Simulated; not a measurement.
# Eu2Al4, PBE: a self-consistent calculation at fixed positions

Program: an electronic-structure code (development build), plane waves with its own PAW datasets. The cell is a known structure type with other elements put in, at an estimated volume. It was generated, and needn't be a real material.

## Input

Lengths are in Å, energies in eV and positions fractional. Keys for the starting density, mixing and convergence are left out.

```yaml
crystal:
  lattice:
    - [0.0, 4.20781001, 4.20781001]
    - [4.20781001, 0.0, 4.20781001]
    - [4.20781001, 4.20781001, 0.0]
  atoms:
    - { symbol: Eu, position: [0.125, 0.125, 0.125], spin: 7.0 }
    - { symbol: Eu, position: [0.875, 0.875, 0.875], spin: -7.0 }
    - { symbol: Al, position: [0.5, 0.5, 0.5], spin: 0.0 }
    - { symbol: Al, position: [0.0, 0.5, 0.5], spin: 0.0 }
    - { symbol: Al, position: [0.5, 0.5, 0.0], spin: 0.0 }
    - { symbol: Al, position: [0.5, 0.0, 0.5], spin: 0.0 }
kpoints:
  mp_grid: { grid: [4, 4, 4], shift: [0.0, 0.0, 0.0] }
magnetization:
  spin_polarized: true
scf:
  occupations: { method: tetrahedron }
hamiltonian:
  pseudopotentials: { kind: paw }
  xc: pbe
basis:
  ecutwfc: 420
```

## Result

- Free energy: -19685.2606 eV per cell, -3280.8768 eV per atom (its zero depends on the PAW datasets)
- Valence electrons: 46
- k-points at the start of the run: 8
- Spin: collinear
- Total spin moment of the cell: about 0.0 μB

Electrons near each atom are the smooth valence density's integral over a sphere (radii in Å: Eu 1.40, Al 1.40). The spheres may overlap, only waves up to 11 Å⁻¹ are summed, and the values aren't ionic charges. The spin moments are the program's own, from other spheres that don't overlap.

| Atom | Electrons | Spin moment, μB |
|---|---|---|
| Eu 1 | 14.78 | 6.80 |
| Eu 2 | 14.78 | -6.80 |
| Al 3 | 1.89 | 0.00 |
| Al 4 | 1.89 | 0.00 |
| Al 5 | 1.89 | 0.00 |
| Al 6 | 1.89 | 0.00 |

Long-wave Fourier components of the smooth valence density, as its integral over the cell times exp(-iG·r), in electrons:

| h k l | d, Å | Re | Im |
|---|---|---|---|
| 0 0 1 | 4.859 | 15.4 | 0.00 |
| 0 1 0 | 4.859 | 15.4 | 0.00 |
| 1 0 0 | 4.859 | 15.4 | 0.00 |
| 1 1 1 | 4.859 | -15.4 | 0.00 |
| 0 1 -1 | 2.975 | 19.2 | 0.00 |
| 1 0 -1 | 2.975 | 19.2 | 0.00 |
| 1 1 2 | 2.975 | -19.2 | 0.00 |
| 1 2 1 | 2.975 | -19.2 | 0.00 |
| 1 -1 0 | 2.975 | 19.2 | 0.00 |
| 2 1 1 | 2.975 | -19.2 | 0.00 |
| 0 1 2 | 2.537 | -12.0 | 0.00 |
| 0 2 1 | 2.537 | -12.0 | 0.00 |
| 1 0 2 | 2.537 | -12.0 | 0.00 |
| 1 2 2 | 2.537 | -12.0 | 0.00 |

This state isn't known to be the ground state.
